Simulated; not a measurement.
# Ag2AsKP4, PBE: a self-consistent calculation at fixed positions

Program: an electronic-structure code (development build), plane waves with its own PAW datasets. The cell is a known structure type with other elements put in, at an estimated volume. It was generated, and needn't be a real material.

## Input

Lengths are in Å, energies in eV and positions fractional. Keys for the starting density, mixing and convergence are left out.

```yaml
crystal:
  lattice:
    - [-3.28247, 3.28247, 3.937651]
    - [3.28247, -3.28247, 3.937651]
    - [3.28247, 3.28247, -3.937651]
  atoms:
    - { symbol: Ag, position: [0.25, 0.75, 0.5] }
    - { symbol: Ag, position: [0.75, 0.25, 0.5] }
    - { symbol: As, position: [0.0, 0.0, 0.0] }
    - { symbol: K, position: [0.5, 0.5, 0.0] }
    - { symbol: P, position: [0.0315, 0.6965, 0.0] }
    - { symbol: P, position: [0.3035, 0.3035, 0.335] }
    - { symbol: P, position: [0.6965, 0.0315, 0.0] }
    - { symbol: P, position: [0.9685, 0.9685, 0.665] }
kpoints:
  mp_grid: { grid: [4, 4, 4], shift: [0.0, 0.0, 0.0] }
magnetization:
  spin_polarized: false
scf:
  occupations: { method: fermi_dirac, width: 0.0102 }
  lower_state_search: "off"
hamiltonian:
  pseudopotentials: { kind: paw }
  xc: pbe
basis:
  ecutwfc: 420
```

## Result

- Free energy: -24589.0532 eV per cell, -3073.6316 eV per atom (its zero depends on the PAW datasets)
- Energy extrapolated to zero smearing: -24589.0515 eV per cell
- Valence electrons: 82
- k-points at the start of the run: 13
- Spin: not polarised

Electrons near each atom are the smooth valence density's integral over a sphere (radii in Å: Ag 1.40, As 1.40, K 1.40, P 1.39). The spheres may overlap, only waves up to 11 Å⁻¹ are summed, and the values aren't ionic charges.

| Atom | Electrons |
|---|---|
| Ag 1 | 18.03 |
| Ag 2 | 18.03 |
| As 3 | 16.40 |
| K 4 | 7.88 |
| P 5 | 5.09 |
| P 6 | 5.09 |
| P 7 | 5.09 |
| P 8 | 5.09 |

Long-wave Fourier components of the smooth valence density, as its integral over the cell times exp(-iG·r), in electrons:

| h k l | d, Å | Re | Im |
|---|---|---|---|
| 0 1 0 | 5.043 | 10.2 | 0.00 |
| 0 1 -1 | 5.043 | 10.2 | 0.00 |
| 1 0 0 | 5.043 | 10.2 | 0.00 |
| 1 0 -1 | 5.043 | 10.2 | 0.00 |
| 0 0 1 | 4.642 | -9.21 | 0.00 |
| 1 -1 0 | 4.642 | -9.21 | 0.00 |
| 1 1 -1 | 3.938 | -13.2 | 0.00 |
| 1 -1 1 | 3.283 | 38.5 | 0.00 |
| 1 -1 -1 | 3.283 | 38.5 | 0.00 |
| 0 2 -1 | 3.003 | 40.1 | -5.34 |
| 1 1 0 | 3.003 | 40.1 | 5.34 |
| 1 1 -2 | 3.003 | 40.1 | 5.34 |
| 2 0 -1 | 3.003 | 40.1 | -5.34 |
| 0 1 1 | 2.751 | 3.93 | 3.27 |

This state isn't known to be the ground state.
